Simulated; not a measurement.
# Tl4Se4, r2SCAN: a self-consistent calculation at fixed positions

Program: an electronic-structure code (development build), plane waves with its own PAW datasets. The cell matches entry 1010454 of the Crystallography Open Database, at 0.989 times its volume per atom.

## Input

Lengths are in Å, energies in eV and positions fractional. Keys for the starting density, mixing and convergence are left out.

```yaml
crystal:
  lattice:
    - [-3.99471003, 3.99471003, 3.48665464]
    - [3.99471003, -3.99471003, 3.48665464]
    - [3.99471003, 3.99471003, -3.48665464]
  atoms:
    - { symbol: Tl, position: [0.25, 0.25, 0.0] }
    - { symbol: Tl, position: [0.75, 0.75, 0.0] }
    - { symbol: Tl, position: [0.75, 0.25, 0.5] }
    - { symbol: Tl, position: [0.25, 0.75, 0.5] }
    - { symbol: Se, position: [0.679, 0.179, 0.858] }
    - { symbol: Se, position: [0.179, 0.321, 0.5] }
    - { symbol: Se, position: [0.321, 0.821, 0.142] }
    - { symbol: Se, position: [0.821, 0.679, 0.5] }
kpoints:
  mp_grid: { grid: [4, 4, 3], shift: [0.5, 0.5, 0.0] }
magnetization:
  spin_polarized: false
scf:
  occupations: { method: fermi_dirac }
  lower_state_search: "off"
hamiltonian:
  pseudopotentials: { kind: paw }
  xc: r2scan
basis:
  ecutwfc: 500
```

## Result

- Free energy: -67749.7982 eV per cell, -8468.7248 eV per atom (its zero depends on the PAW datasets)
- Energy extrapolated to zero smearing: -67749.7948 eV per cell
- Valence electrons: 116
- k-points at the start of the run: 16
- Spin: not polarised

Electrons near each atom are the smooth valence density's integral over a sphere (radii in Å: Tl 1.40, Se 1.40). The spheres may overlap, only waves up to 11 Å⁻¹ are summed, and the values aren't ionic charges.

| Atom | Electrons |
|---|---|
| Tl 1 | 11.16 |
| Tl 2 | 11.16 |
| Tl 3 | 11.30 |
| Tl 4 | 11.30 |
| Se 5 | 14.98 |
| Se 6 | 14.98 |
| Se 7 | 14.98 |
| Se 8 | 14.98 |

Long-wave Fourier components of the smooth valence density, as its integral over the cell times exp(-iG·r), in electrons:

| h k l | d, Å | Re | Im |
|---|---|---|---|
| 0 0 1 | 5.649 | -10.5 | 0.00 |
| 1 -1 0 | 5.649 | -10.5 | 0.00 |
| 1 -1 1 | 3.995 | 3.42 | 0.00 |
| 1 -1 -1 | 3.995 | 3.42 | 0.00 |
| 1 1 -1 | 3.487 | 16.1 | 0.00 |
| 1 0 1 | 3.180 | -31.8 | 0.00 |
| 0 1 1 | 3.180 | 31.8 | 0.00 |
| 0 1 -2 | 3.180 | -31.8 | 0.00 |
| 1 0 -2 | 3.180 | 31.8 | 0.00 |
| 1 -2 0 | 3.180 | -31.8 | 0.00 |
| 1 -2 1 | 3.180 | 31.8 | 0.00 |
| 2 -1 0 | 3.180 | 31.8 | 0.00 |
| 2 -1 -1 | 3.180 | -31.8 | 0.00 |
| 0 2 -1 | 2.967 | -8.12 | 0.00 |

This state isn't known to be the ground state.
